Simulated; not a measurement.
# Na2Ag4, r2SCAN: a self-consistent calculation at fixed positions

Program: an electronic-structure code (development build), plane waves with its own PAW datasets. The cell is a crystal's, with a point defect. It was generated, and needn't be a real material.

## Input

Lengths are in Å, energies in eV and positions fractional. Keys for the starting density, mixing and convergence are left out.

```yaml
crystal:
  lattice:
    - [-0.007674, 3.87674, 3.909561]
    - [3.963633, -0.04534, 3.947227]
    - [3.98723, 3.938003, -0.068937]
  atoms:
    - { symbol: Na, position: [0.611229, 0.630799, 0.623874] }
    - { symbol: Ag, position: [0.139563, 0.615189, 0.620579] }
    - { symbol: Ag, position: [0.635822, 0.617909, 0.124072] }
    - { symbol: Ag, position: [0.624698, 0.117002, 0.64846] }
    - { symbol: Na, position: [0.005708, 0.000726, 0.009368] }
    - { symbol: Ag, position: [0.241927, 0.24744, 0.258565] }
kpoints:
  mp_grid: { grid: [4, 4, 4], shift: [0.5, 0.5, 0.0] }
magnetization:
  spin_polarized: false
scf:
  occupations: { method: gaussian, width: 0.1423 }
  lower_state_search: "off"
hamiltonian:
  pseudopotentials: { kind: paw }
  xc: r2scan
basis:
  ecutwfc: 500
```

## Result

- Free energy: -33392.5366 eV per cell, -5565.4228 eV per atom (its zero depends on the PAW datasets)
- Energy extrapolated to zero smearing: -33392.5287 eV per cell
- Valence electrons: 94
- k-points at the start of the run: 32
- Spin: not polarised

Electrons near each atom are the smooth valence density's integral over a sphere (radii in Å: Na 1.40, Ag 1.40). The spheres may overlap, only waves up to 11 Å⁻¹ are summed, and the values aren't ionic charges.

| Atom | Electrons |
|---|---|
| Na 1 | 8.50 |
| Ag 2 | 18.09 |
| Ag 3 | 18.07 |
| Ag 4 | 18.08 |
| Na 5 | 8.26 |
| Ag 6 | 17.91 |

Long-wave Fourier components of the smooth valence density, as its integral over the cell times exp(-iG·r), in electrons:

| h k l | d, Å | Re | Im |
|---|---|---|---|
| 0 0 1 | 4.629 | -8.33 | 1.58 |
| 0 1 0 | 4.592 | -9.09 | 0.28 |
| 1 0 0 | 4.534 | -8.85 | -0.24 |
| 1 1 1 | 4.522 | -22.2 | -11.4 |
| 0 1 1 | 3.979 | -5.79 | 7.66 |
| 1 1 0 | 3.962 | -7.87 | 6.25 |
| 1 0 1 | 3.929 | -7.18 | 7.01 |
| 0 1 -1 | 2.828 | 13.2 | -1.50 |
| 1 0 -1 | 2.818 | 12.9 | 6.03 |
| 1 1 2 | 2.801 | 23.5 | -4.38 |
| 1 2 1 | 2.797 | 23.9 | 1.08 |
| 1 -1 0 | 2.790 | 13.0 | 2.07 |
| 2 1 1 | 2.753 | 23.6 | -2.04 |
| 1 1 -1 | 2.412 | 25.7 | -27.3 |

This state isn't known to be the ground state.
